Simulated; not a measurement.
# Lu4S2O4, r2SCAN: a self-consistent calculation at fixed positions

Program: an electronic-structure code (development build), plane waves with its own PAW datasets. The cell is disordered. It was generated, and needn't be a real material.

## Input

Lengths are in Å, energies in eV and positions fractional. Keys for the starting density, mixing and convergence are left out.

```yaml
crystal:
  lattice:
    - [5.9663, 1.609668, 0.182138]
    - [0.672545, 5.998386, 0.016824]
    - [0.152563, 0.080885, 5.387112]
  atoms:
    - { symbol: Lu, position: [0.910023, 0.80751, 0.531845] }
    - { symbol: Lu, position: [0.69916, 0.329945, 0.256611] }
    - { symbol: Lu, position: [0.37153, 0.418751, 0.776278] }
    - { symbol: Lu, position: [0.175072, 0.993627, 0.943367] }
    - { symbol: S, position: [0.638876, 0.685356, 0.901044] }
    - { symbol: S, position: [0.496068, 0.97047, 0.291908] }
    - { symbol: O, position: [0.293128, 0.658488, 0.267075] }
    - { symbol: O, position: [0.888088, 0.770861, 0.064121] }
    - { symbol: O, position: [0.547926, 0.695075, 0.540488] }
    - { symbol: O, position: [0.138729, 0.463053, 0.194338] }
kpoints:
  mp_grid: { grid: [3, 3, 4], shift: [0.0, 0.0, 0.0] }
magnetization:
  spin_polarized: false
scf:
  occupations: { method: fermi_dirac }
  lower_state_search: "off"
hamiltonian:
  pseudopotentials: { kind: paw }
  xc: r2scan
basis:
  ecutwfc: 500
```

## Result

- Free energy: -63055.0170 eV per cell, -6305.5017 eV per atom (its zero depends on the PAW datasets)
- Energy extrapolated to zero smearing: -63054.9159 eV per cell
- Valence electrons: 136
- k-points at the start of the run: 19
- Spin: not polarised

Electrons near each atom are the smooth valence density's integral over a sphere (radii in Å: Lu 1.40, S 1.32, O 0.95). The spheres may overlap, only waves up to 11 Å⁻¹ are summed, and the values aren't ionic charges.

| Atom | Electrons |
|---|---|
| Lu 1 | 22.74 |
| Lu 2 | 22.73 |
| Lu 3 | 22.73 |
| Lu 4 | 22.75 |
| S 5 | 5.44 |
| S 6 | 5.28 |
| O 7 | 5.48 |
| O 8 | 5.50 |
| O 9 | 5.58 |
| O 10 | 5.41 |

Long-wave Fourier components of the smooth valence density, as the integral over the cell of the density times exp(-iG·r), in electrons:

| h k l | d, Å | Re | Im |
|---|---|---|---|
| 1 0 0 | 5.743 | -0.36 | -3.62 |
| 0 1 0 | 5.616 | -6.65 | 10.8 |
| 0 0 1 | 5.380 | 5.36 | -1.70 |
| 1 1 0 | 5.042 | 24.1 | 18.1 |
| 1 0 1 | 4.043 | 25.8 | -29.8 |
| 0 1 -1 | 3.888 | 16.8 | -19.1 |
| 0 1 1 | 3.882 | -1.32 | -13.1 |
| 1 0 -1 | 3.819 | -27.9 | -23.2 |
| 1 1 1 | 3.772 | -3.76 | -32.6 |
| 1 1 -1 | 3.593 | 18.6 | -14.4 |
| 1 -1 0 | 3.436 | 28.3 | -26.0 |
| 2 1 0 | 3.049 | -13.1 | 7.45 |
| 1 2 0 | 2.991 | -13.6 | -41.6 |
| 1 -1 1 | 2.943 | -6.06 | 32.5 |

This state isn't known to be the ground state.
